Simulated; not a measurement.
# FeSb8Tm2, PBE: a self-consistent calculation at fixed positions

Program: an electronic-structure code (development build), plane waves with its own PAW datasets. The cell is a known structure type with other elements put in, then strained and with its atoms displaced. It was generated, and needn't be a real material.

## Input

Lengths are in Å, energies in eV and positions fractional. Keys for the starting density, mixing and convergence are left out.

```yaml
crystal:
  lattice:
    - [4.785215, 0.054774, -0.094366]
    - [0.054774, 4.911569, -0.168348]
    - [-0.247117, -0.440855, 12.389292]
  atoms:
    - { symbol: Fe, position: [0.028151, 0.947839, 0.00478] }
    - { symbol: Sb, position: [0.000703, 0.547083, 0.119867] }
    - { symbol: Sb, position: [0.500055, 0.030906, 0.081762] }
    - { symbol: Sb, position: [0.966335, 0.520335, 0.891157] }
    - { symbol: Sb, position: [0.495928, 0.012167, 0.883805] }
    - { symbol: Sb, position: [0.477531, 0.577459, 0.306838] }
    - { symbol: Sb, position: [0.50219, 0.485538, 0.720731] }
    - { symbol: Tm, position: [0.982416, 0.00665, 0.307027] }
    - { symbol: Tm, position: [0.002329, 0.946121, 0.676238] }
    - { symbol: Sb, position: [0.954926, 0.486869, 0.516498] }
    - { symbol: Sb, position: [0.477716, 0.987366, 0.489744] }
kpoints:
  mp_grid: { grid: [4, 4, 2], shift: [0.0, 0.0, 0.5] }
magnetization:
  spin_polarized: false
scf:
  occupations: { method: fermi_dirac }
  lower_state_search: "off"
hamiltonian:
  pseudopotentials: { kind: paw }
  xc: pbe
basis:
  ecutwfc: 420
```

## Result

- Free energy: -82179.3726 eV per cell, -7470.8521 eV per atom (its zero depends on the PAW datasets)
- Energy extrapolated to zero smearing: -82178.9457 eV per cell
- Valence electrons: 182
- k-points at the start of the run: 16
- Spin: not polarised

Electrons near each atom are the smooth valence density's integral over a sphere (radii in Å: Fe 1.40, Sb 1.40, Tm 1.40). The spheres may overlap, only waves up to 11 Å⁻¹ are summed, and the values aren't ionic charges.

| Atom | Electrons |
|---|---|
| Fe 1 | 15.89 |
| Sb 2 | 13.13 |
| Sb 3 | 13.30 |
| Sb 4 | 13.15 |
| Sb 5 | 13.24 |
| Sb 6 | 13.08 |
| Sb 7 | 13.04 |
| Tm 8 | 20.84 |
| Tm 9 | 20.86 |
| Sb 10 | 13.03 |
| Sb 11 | 13.05 |

Long-wave Fourier components of the smooth valence density, as its integral over the cell times exp(-iG·r), in electrons:

| h k l | d, Å | Re | Im |
|---|---|---|---|
| 0 0 1 | 12.360 | 6.40 | 1.59 |
| 0 0 2 | 6.180 | 2.07 | 0.51 |
| 0 1 0 | 4.902 | 28.8 | 16.5 |
| 1 0 0 | 4.782 | 27.9 | 1.63 |
| 0 1 -1 | 4.668 | 4.64 | 4.64 |
| 1 0 -1 | 4.519 | 4.75 | 0.13 |
| 0 1 1 | 4.452 | 6.32 | -2.17 |
| 1 0 1 | 4.403 | 2.08 | -5.01 |
| 0 0 3 | 4.120 | 23.3 | 0.64 |
| 0 1 -2 | 3.977 | 7.38 | -2.57 |
| 1 0 -2 | 3.854 | 4.01 | 11.0 |
| 0 1 2 | 3.717 | 11.9 | -2.28 |
| 1 0 2 | 3.713 | 0.47 | -12.3 |
| 1 1 0 | 3.458 | 6.70 | 4.78 |

This state isn't known to be the ground state.
